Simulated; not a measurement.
# Mn2N6C6Na2, PBE: a self-consistent calculation at fixed positions

Program: an electronic-structure code (development build), plane waves with its own PAW datasets. The cell is disordered. It was generated, and needn't be a real material.

## Input

Lengths are in Å, energies in eV and positions fractional. Keys for the starting density, mixing and convergence are left out.

```yaml
crystal:
  lattice:
    - [6.180067, -0.062254, 0.276415]
    - [-0.24659, 7.230777, -0.389494]
    - [-0.482003, 1.146487, 5.833507]
  atoms:
    - { symbol: Mn, position: [0.949819, 0.109738, 0.965171] }
    - { symbol: Mn, position: [0.383483, 0.821693, 0.706674] }
    - { symbol: "N", position: [0.522041, 0.097081, 0.930586] }
    - { symbol: "N", position: [0.128882, 0.445383, 0.838151] }
    - { symbol: "N", position: [0.472506, 0.447517, 0.804912] }
    - { symbol: "N", position: [0.922105, 0.560115, 0.561144] }
    - { symbol: "N", position: [0.958354, 0.848865, 0.691139] }
    - { symbol: "N", position: [0.286993, 0.908992, 0.106328] }
    - { symbol: C, position: [0.244974, 0.099851, 0.357956] }
    - { symbol: C, position: [0.283939, 0.219314, 0.680471] }
    - { symbol: C, position: [0.629258, 0.871683, 0.189127] }
    - { symbol: C, position: [0.659424, 0.633415, 0.000266] }
    - { symbol: C, position: [0.988448, 0.741493, 0.078356] }
    - { symbol: C, position: [0.91286, 0.435284, 0.120198] }
    - { symbol: Na, position: [0.699932, 0.171358, 0.455279] }
    - { symbol: Na, position: [0.325713, 0.528745, 0.321711] }
kpoints:
  mp_grid: { grid: [3, 3, 3], shift: [0.0, 0.0, 0.0] }
magnetization:
  spin_polarized: false
scf:
  occupations: { method: fermi_dirac }
  lower_state_search: "off"
hamiltonian:
  pseudopotentials: { kind: paw }
  xc: pbe
basis:
  ecutwfc: 420
```

## Result

- Free energy: -14524.5393 eV per cell, -907.7837 eV per atom (its zero depends on the PAW datasets)
- Energy extrapolated to zero smearing: -14524.1498 eV per cell
- Valence electrons: 102
- k-points at the start of the run: 14
- Spin: not polarised

Electrons near each atom are the smooth valence density's integral over a sphere (radii in Å: Mn 1.40, N 1.02, C 1.06, Na 1.40). The spheres may overlap, only waves up to 11 Å⁻¹ are summed, and the values aren't ionic charges.

| Atom | Electrons |
|---|---|
| Mn 1 | 13.66 |
| Mn 2 | 13.60 |
| N 3 | 4.24 |
| N 4 | 4.20 |
| N 5 | 4.19 |
| N 6 | 4.10 |
| N 7 | 4.16 |
| N 8 | 4.24 |
| C 9 | 2.99 |
| C 10 | 3.01 |
| C 11 | 2.99 |
| C 12 | 3.05 |
| C 13 | 2.99 |
| C 14 | 3.02 |
| Na 15 | 8.15 |
| Na 16 | 8.16 |

Long-wave Fourier components of the smooth valence density, as its integral over the cell times exp(-iG·r), in electrons:

| h k l | d, Å | Re | Im |
|---|---|---|---|
| 0 1 0 | 7.166 | 9.96 | 1.94 |
| 1 0 0 | 6.177 | -0.30 | -8.18 |
| 0 0 1 | 5.901 | 10.4 | 12.6 |
| 0 1 1 | 4.906 | 3.04 | 2.84 |
| 1 -1 0 | 4.777 | -8.97 | 11.8 |
| 1 1 0 | 4.586 | 9.69 | -3.62 |
| 1 0 -1 | 4.338 | 5.44 | 5.06 |
| 0 1 -1 | 4.270 | 12.1 | -6.67 |
| 1 0 1 | 4.199 | 15.6 | 1.09 |
| 1 -1 -1 | 3.950 | 9.46 | 7.42 |
| 1 1 1 | 3.742 | 9.39 | -8.14 |
| 0 2 0 | 3.583 | 5.23 | -6.98 |
| 1 -1 1 | 3.514 | 10.4 | 3.33 |
| 1 1 -1 | 3.511 | -3.79 | -9.34 |

This state isn't known to be the ground state.
